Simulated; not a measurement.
# Ga12Ba3, a composed functional: a self-consistent calculation at fixed positions

Program: an electronic-structure code (development build), plane waves with its own PAW datasets. The cell is a slab in vacuum. It was generated, and needn't be a real material.

## Input

Lengths are in Å, energies in eV and positions fractional. Keys for the starting density, mixing and convergence are left out.

```yaml
crystal:
  lattice:
    - [6.501879, 0.0, 0.0]
    - [-1.725629, -4.227145, 0.0]
    - [0.0, 0.0, 25.647148]
  atoms:
    - { symbol: Ga, position: [0.581037, 0.775696, 0.041029] }
    - { symbol: Ga, position: [0.891969, 0.902636, 0.212332] }
    - { symbol: Ga, position: [0.187685, 0.033534, 0.382997] }
    - { symbol: Ga, position: [0.738558, 0.360375, 0.127331] }
    - { symbol: Ga, position: [0.049142, 0.45665, 0.293347] }
    - { symbol: Ga, position: [0.336557, 0.578948, 0.461122] }
    - { symbol: Ga, position: [0.792073, 0.410612, 0.02122] }
    - { symbol: Ga, position: [0.096635, 0.505307, 0.190022] }
    - { symbol: Ga, position: [0.412363, 0.645309, 0.357698] }
    - { symbol: Ga, position: [0.50918, 0.740596, 0.145191] }
    - { symbol: Ga, position: [0.837355, 0.872819, 0.314531] }
    - { symbol: Ga, position: [0.149775, 0.010223, 0.486401] }
    - { symbol: Ba, position: [0.141384, 0.04624, 0.083434] }
    - { symbol: Ba, position: [0.462079, 0.189998, 0.251971] }
    - { symbol: Ba, position: [0.760588, 0.326476, 0.423434] }
kpoints:
  mp_grid: { grid: [3, 4, 1], shift: [0.5, 0.0, 0.0] }
magnetization:
  spin_polarized: false
scf:
  occupations: { method: fermi_dirac }
  lower_state_search: "off"
hamiltonian:
  pseudopotentials: { kind: paw }
  xc: { exchange: r2scan, correlation: pbesol }
basis:
  ecutwfc: 500
```

## Result

- Free energy: -63472.1416 eV per cell, -4231.4761 eV per atom (its zero depends on the PAW datasets)
- Energy extrapolated to zero smearing: -63472.0293 eV per cell
- Valence electrons: 186
- k-points at the start of the run: 7
- Spin: not polarised

Electrons near each atom are the smooth valence density's integral over a sphere (radii in Å: Ga 1.40, Ba 1.40). The spheres may overlap, only waves up to 11 Å⁻¹ are summed, and the values aren't ionic charges.

| Atom | Electrons |
|---|---|
| Ga 1 | 11.86 |
| Ga 2 | 11.97 |
| Ga 3 | 11.94 |
| Ga 4 | 11.94 |
| Ga 5 | 11.97 |
| Ga 6 | 11.92 |
| Ga 7 | 11.84 |
| Ga 8 | 12.07 |
| Ga 9 | 11.99 |
| Ga 10 | 11.97 |
| Ga 11 | 12.04 |
| Ga 12 | 11.88 |
| Ba 13 | 7.37 |
| Ba 14 | 7.36 |
| Ba 15 | 7.36 |

Long-wave Fourier components of the smooth valence density, as the integral over the cell of the density times exp(-iG·r), in electrons:

| h k l | d, Å | Re | Im |
|---|---|---|---|
| 0 0 1 | 25.647 | -1.99 | -116 |
| 0 0 2 | 12.824 | 2.46 | -0.34 |
| 0 0 3 | 8.549 | -2.38 | -34.3 |
| 0 0 4 | 6.412 | 3.14 | 0.69 |
| 1 0 0 | 6.020 | 9.58 | -0.11 |
| 1 0 1 | 5.860 | -6.64 | 29.3 |
| 1 0 -1 | 5.860 | -10.8 | 52.9 |
| 1 0 2 | 5.449 | 5.53 | 0.08 |
| 1 0 -2 | 5.449 | -41.7 | -10.2 |
| 0 0 5 | 5.129 | 0.00 | -8.86 |
| 1 0 3 | 4.922 | -7.12 | 39.2 |
| 1 0 -3 | 4.922 | 1.94 | -6.40 |
| 1 0 4 | 4.389 | 34.2 | 4.36 |
| 1 0 -4 | 4.389 | 0.55 | 0.35 |

This state isn't known to be the ground state.
